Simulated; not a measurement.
# Cu4S8Y4O4Ga2Au2, r2SCAN +U: a self-consistent calculation at fixed positions

Program: an electronic-structure code (development build), plane waves with its own PAW datasets. The cell is a stack of two films. It was generated, and needn't be a real material.

## Input

Lengths are in Å, energies in eV and positions fractional. Keys for the starting density, mixing and convergence are left out.

```yaml
crystal:
  lattice:
    - [3.622503, 0.058004, 0.019379]
    - [-0.214185, -12.82, -0.019557]
    - [0.055952, 0.015291, 10.065448]
  atoms:
    - { symbol: Cu, position: [0.626418, 0.498216, 0.523024] }
    - { symbol: Cu, position: [0.161139, 0.095848, 0.156178] }
    - { symbol: Cu, position: [0.617967, 0.988086, 0.32059] }
    - { symbol: Cu, position: [0.108103, 0.597131, 0.673394] }
    - { symbol: S, position: [0.624849, 0.50035, 0.060144] }
    - { symbol: S, position: [0.116331, 0.085791, 0.434295] }
    - { symbol: S, position: [0.608042, 0.007827, 0.060978] }
    - { symbol: S, position: [0.111823, 0.582684, 0.410532] }
    - { symbol: "Y", position: [0.650002, 0.181628, 0.615452] }
    - { symbol: "Y", position: [0.120625, 0.408841, 0.230794] }
    - { symbol: "Y", position: [0.615483, 0.68741, 0.243515] }
    - { symbol: "Y", position: [0.127121, 0.913707, 0.617523] }
    - { symbol: S, position: [0.63595, 0.339386, 0.412401] }
    - { symbol: S, position: [0.127082, 0.252837, 0.052141] }
    - { symbol: S, position: [0.614343, 0.836091, 0.444586] }
    - { symbol: S, position: [0.127874, 0.74439, 0.076578] }
    - { symbol: O, position: [0.657659, 0.600257, 0.922091] }
    - { symbol: O, position: [0.159056, 0.093836, 0.848769] }
    - { symbol: O, position: [0.64659, 0.936381, 0.923513] }
    - { symbol: O, position: [0.17216, 0.440635, 0.855427] }
    - { symbol: Ga, position: [0.603754, 0.518576, 0.78214] }
    - { symbol: Ga, position: [0.641207, 0.007074, 0.775782] }
    - { symbol: Au, position: [0.670432, 0.766626, 0.912623] }
    - { symbol: Au, position: [0.134861, 0.268979, 0.854693] }
kpoints:
  mp_grid: { grid: [5, 2, 2], shift: [0.0, 0.5, 0.0] }
magnetization:
  spin_polarized: false
scf:
  occupations: { method: fermi_dirac }
  lower_state_search: "off"
hamiltonian:
  pseudopotentials: { kind: paw }
  xc: r2scan
  hubbard:
    projectors: all-electron-ortho-atomic
    sites: [{ species: Cu, l: d, u_eff: 6.02 }]
basis:
  ecutwfc: 500
```

## Result

- Free energy: -85394.0126 eV per cell, -3558.0839 eV per atom (its zero depends on the PAW datasets)
- Energy extrapolated to zero smearing: -85393.9010 eV per cell
- Valence electrons: 256
- k-points at the start of the run: 10
- Spin: not polarised

Electrons near each atom are the smooth valence density's integral over a sphere (radii in Å: Cu 1.40, S 1.32, Y 1.40, O 0.95, Ga 1.40, Au 1.40). The spheres may overlap, only waves up to 11 Å⁻¹ are summed, and the values aren't ionic charges.

| Atom | Electrons |
|---|---|
| Cu 1 | 18.64 |
| Cu 2 | 18.60 |
| Cu 3 | 18.43 |
| Cu 4 | 18.37 |
| S 5 | 5.38 |
| S 6 | 5.36 |
| S 7 | 5.77 |
| S 8 | 5.46 |
| Y 9 | 8.72 |
| Y 10 | 8.83 |
| Y 11 | 8.87 |
| Y 12 | 8.88 |
| S 13 | 5.41 |
| S 14 | 5.89 |
| S 15 | 5.44 |
| S 16 | 5.55 |
| O 17 | 5.71 |
| O 18 | 5.47 |
| O 19 | 5.86 |
| O 20 | 5.53 |
| Ga 21 | 12.76 |
| Ga 22 | 12.81 |
| Au 23 | 17.86 |
| Au 24 | 18.15 |

Eigenvalues of the Hubbard occupation matrices (for one spin):

- Cu 1 3d: 0.98 0.98 0.99 0.99 0.99
- Cu 2 3d: 0.97 0.98 0.99 0.99 0.99
- Cu 3 3d: 0.98 0.99 0.99 0.99 0.99
- Cu 4 3d: 0.98 0.99 0.99 0.99 1.00

Long-wave Fourier components of the smooth valence density, as its integral over the cell times exp(-iG·r), in electrons:

| h k l | d, Å | Re | Im |
|---|---|---|---|
| 0 1 0 | 12.815 | -0.13 | 2.17 |
| 0 0 1 | 10.065 | 11.3 | 24.7 |
| 0 1 -1 | 7.926 | 19.3 | 21.4 |
| 0 1 1 | 7.905 | 9.68 | -27.1 |
| 0 2 0 | 6.407 | 45.9 | -26.7 |
| 0 2 -1 | 5.412 | -37.6 | 1.38 |
| 0 2 1 | 5.398 | -29.0 | -3.93 |
| 0 0 2 | 5.032 | -15.7 | 18.3 |
| 0 1 -2 | 4.689 | -9.02 | 1.58 |
| 0 1 2 | 4.680 | -14.4 | 13.5 |
| 0 3 0 | 4.272 | 2.10 | 3.45 |
| 0 2 -2 | 3.963 | 10.5 | 25.5 |
| 0 2 2 | 3.952 | -47.3 | 6.06 |
| 0 3 -1 | 3.936 | 52.5 | -3.44 |

This state isn't known to be the ground state.
